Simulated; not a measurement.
# Co2Li4F8, LDA: a self-consistent calculation at fixed positions

Program: an electronic-structure code (development build), plane waves with its own PAW datasets. The cell is a known structure type with other elements put in, at an estimated volume. It was generated, and needn't be a real material.

## Input

Lengths are in Å, energies in eV and positions fractional. Keys for the starting density, mixing and convergence are left out.

```yaml
crystal:
  lattice:
    - [3.07982944, 0.0, 0.0]
    - [0.0, 8.7841358, 0.0]
    - [-0.25910876, 0.0, 5.20479163]
  symmetry: { detect: false, time_reversal: true }
  atoms:
    - { symbol: Co, position: [0.0, 0.0, 0.0], spin: 3.0 }
    - { symbol: Co, position: [0.0, 0.5, 0.5], spin: 3.0 }
    - { symbol: Li, position: [0.5128, 0.1826, 0.4272] }
    - { symbol: Li, position: [0.4872, 0.6826, 0.0728] }
    - { symbol: Li, position: [0.4872, 0.8174, 0.5728] }
    - { symbol: Li, position: [0.5128, 0.3174, 0.9272] }
    - { symbol: F, position: [0.5627, 0.4507, 0.2619] }
    - { symbol: F, position: [0.4373, 0.9507, 0.2381] }
    - { symbol: F, position: [0.4373, 0.5493, 0.7381] }
    - { symbol: F, position: [0.5627, 0.0493, 0.7619] }
    - { symbol: F, position: [0.0061, 0.1922, 0.1367] }
    - { symbol: F, position: [0.9939, 0.6922, 0.3633] }
    - { symbol: F, position: [0.9939, 0.8078, 0.8633] }
    - { symbol: F, position: [0.0061, 0.3078, 0.6367] }
kpoints:
  mp_grid: { grid: [6, 2, 4], shift: [0.5, 0.5, 0.0] }
magnetization:
  spin_polarized: true
scf:
  occupations: { method: fermi_dirac }
  lower_state_search: standard
hamiltonian:
  pseudopotentials: { kind: paw }
  xc: lda
basis:
  ecutwfc: 420
```

## Result

- Free energy: -17291.2931 eV per cell, -1235.0924 eV per atom (its zero depends on the PAW datasets)
- Energy extrapolated to zero smearing: -17291.2415 eV per cell
- Valence electrons: 102
- k-points at the start of the run: 24
- Spin: collinear
- Total spin moment of the cell: about 0.0 μB

Electrons near each atom are the smooth valence density's integral over a sphere (radii in Å: Co 1.39, Li 1.40, F 0.96). The spheres may overlap, only waves up to 11 Å⁻¹ are summed, and the values aren't ionic charges. The spin moments are the program's own, from other spheres that don't overlap.

| Atom | Electrons | Spin moment, μB |
|---|---|---|
| Co 1 | 17.76 | 0.91 |
| Co 2 | 17.76 | -0.91 |
| Li 3 | 2.91 | 0.00 |
| Li 4 | 2.91 | 0.00 |
| Li 5 | 2.91 | 0.00 |
| Li 6 | 2.91 | 0.00 |
| F 7 | 6.71 | -0.04 |
| F 8 | 6.71 | 0.04 |
| F 9 | 6.71 | -0.04 |
| F 10 | 6.71 | 0.04 |
| F 11 | 6.72 | 0.00 |
| F 12 | 6.72 | 0.00 |
| F 13 | 6.72 | 0.00 |
| F 14 | 6.72 | 0.00 |

Long-wave Fourier components of the smooth valence density, as its integral over the cell times exp(-iG·r), in electrons:

| h k l | d, Å | Re | Im |
|---|---|---|---|
| 0 1 1 | 4.478 | 33.4 | 0.00 |
| 0 1 -1 | 4.478 | 33.4 | 0.00 |
| 0 2 0 | 4.392 | 24.7 | 0.00 |
| 0 2 1 | 3.357 | -0.76 | 0.00 |
| 0 2 -1 | 3.357 | 0.76 | 0.00 |
| 1 0 0 | 3.076 | 19.6 | 0.00 |
| 1 1 0 | 2.903 | 2.27 | 0.00 |
| 1 -1 0 | 2.903 | -2.27 | 0.00 |
| 0 0 2 | 2.602 | 4.49 | 0.00 |
| 1 1 -1 | 2.588 | 36.3 | 0.00 |
| 1 -1 -1 | 2.588 | 36.3 | 0.00 |
| 0 3 1 | 2.552 | 18.2 | 0.00 |
| 0 3 -1 | 2.552 | 18.1 | 0.00 |
| 1 2 0 | 2.519 | -2.19 | 0.00 |

This state isn't known to be the ground state.
